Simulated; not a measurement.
# F6MoCs, r2SCAN +U with spin-orbit coupling: a self-consistent calculation at fixed positions

Program: an electronic-structure code (development build), plane waves with its own PAW datasets. The cell is a known structure type with other elements put in, at an estimated volume. It was generated, and needn't be a real material.

## Input

Lengths are in Å, energies in eV and positions fractional. Keys for the starting density, mixing and convergence are left out.

```yaml
crystal:
  lattice:
    - [0.0, 4.43456, 4.43456]
    - [4.43456, 0.0, 4.43456]
    - [4.43456, 4.43456, 0.0]
  atoms:
    - { symbol: F, position: [0.788, 0.212, 0.212] }
    - { symbol: F, position: [0.212, 0.788, 0.212] }
    - { symbol: F, position: [0.212, 0.788, 0.788] }
    - { symbol: F, position: [0.788, 0.212, 0.788] }
    - { symbol: F, position: [0.212, 0.212, 0.788] }
    - { symbol: F, position: [0.788, 0.788, 0.212] }
    - { symbol: Mo, position: [0.0, 0.0, 0.0], spin: 2, spin_axis: [0.70711, 0.70711, 0.0] }
    - { symbol: Cs, position: [0.5, 0.5, 0.5] }
kpoints:
  mp_grid: { grid: [4, 4, 4], shift: [0.0, 0.0, 0.0] }
magnetization:
  noncollinear: true
  spin_orbit: true
scf:
  occupations: { method: fermi_dirac }
hamiltonian:
  pseudopotentials: { kind: paw_fr }
  xc: r2scan
  hubbard:
    projectors: all-electron-ortho-atomic
    sites: [{ species: Mo, l: d, u_eff: 0.52 }]
basis:
  ecutwfc: 500
```

## Result

- Free energy: -15496.9831 eV per cell, -1937.1229 eV per atom (its zero depends on the PAW datasets)
- Energy extrapolated to zero smearing: -15496.9684 eV per cell
- Valence electrons: 65
- k-points at the start of the run: 18
- Spin: spinor wavefunctions
- Total spin moment of the cell: about (0.7, 0.7, 0.0) μB

Electrons near each atom are the smooth valence density's integral over a sphere (radii in Å: F 0.96, Mo 1.40, Cs 1.40). The spheres may overlap, only waves up to 11 Å⁻¹ are summed, and the values aren't ionic charges. The spin moments are the program's own, under a smooth weight round each atom that overlaps its neighbours', so an atom can show some of a neighbour's spin and they needn't add up to the total.

| Atom | Electrons | Spin moment (x, y, z), μB |
|---|---|---|
| F 1 | 6.77 | 0.04, 0.05, 0.00 |
| F 2 | 6.77 | 0.05, 0.04, 0.00 |
| F 3 | 6.77 | 0.04, 0.05, 0.00 |
| F 4 | 6.77 | 0.05, 0.04, 0.00 |
| F 5 | 6.78 | 0.08, 0.08, 0.00 |
| F 6 | 6.78 | 0.08, 0.08, 0.00 |
| Mo 7 | 13.73 | 0.49, 0.49, 0.00 |
| Cs 8 | 6.83 | 0.00, 0.00, 0.00 |

Eigenvalues of the Hubbard occupation matrices (spin and orbital together):

- Mo 7 4d: 0.23 0.26 0.26 0.29 0.29 0.34 0.34 0.35 0.35 0.93

Long-wave Fourier components of the smooth valence density, as its integral over the cell times exp(-iG·r), in electrons:

| h k l | d, Å | Re | Im |
|---|---|---|---|
| 0 0 1 | 5.121 | 13.9 | 0.00 |
| 0 1 0 | 5.121 | 13.8 | 0.00 |
| 1 0 0 | 5.121 | 13.8 | 0.00 |
| 1 1 1 | 5.121 | 13.9 | 0.00 |
| 0 1 1 | 4.435 | 29.3 | 0.00 |
| 1 0 1 | 4.435 | 29.3 | 0.00 |
| 1 1 0 | 4.435 | 29.2 | 0.00 |
| 0 1 -1 | 3.136 | 2.30 | 0.00 |
| 1 0 -1 | 3.136 | 2.30 | 0.00 |
| 1 1 2 | 3.136 | 2.44 | 0.00 |
| 1 2 1 | 3.136 | 2.30 | 0.00 |
| 1 -1 0 | 3.136 | 2.25 | 0.00 |
| 2 1 1 | 3.136 | 2.30 | 0.00 |
| 0 1 2 | 2.674 | 2.45 | 0.00 |

This state isn't known to be the ground state.
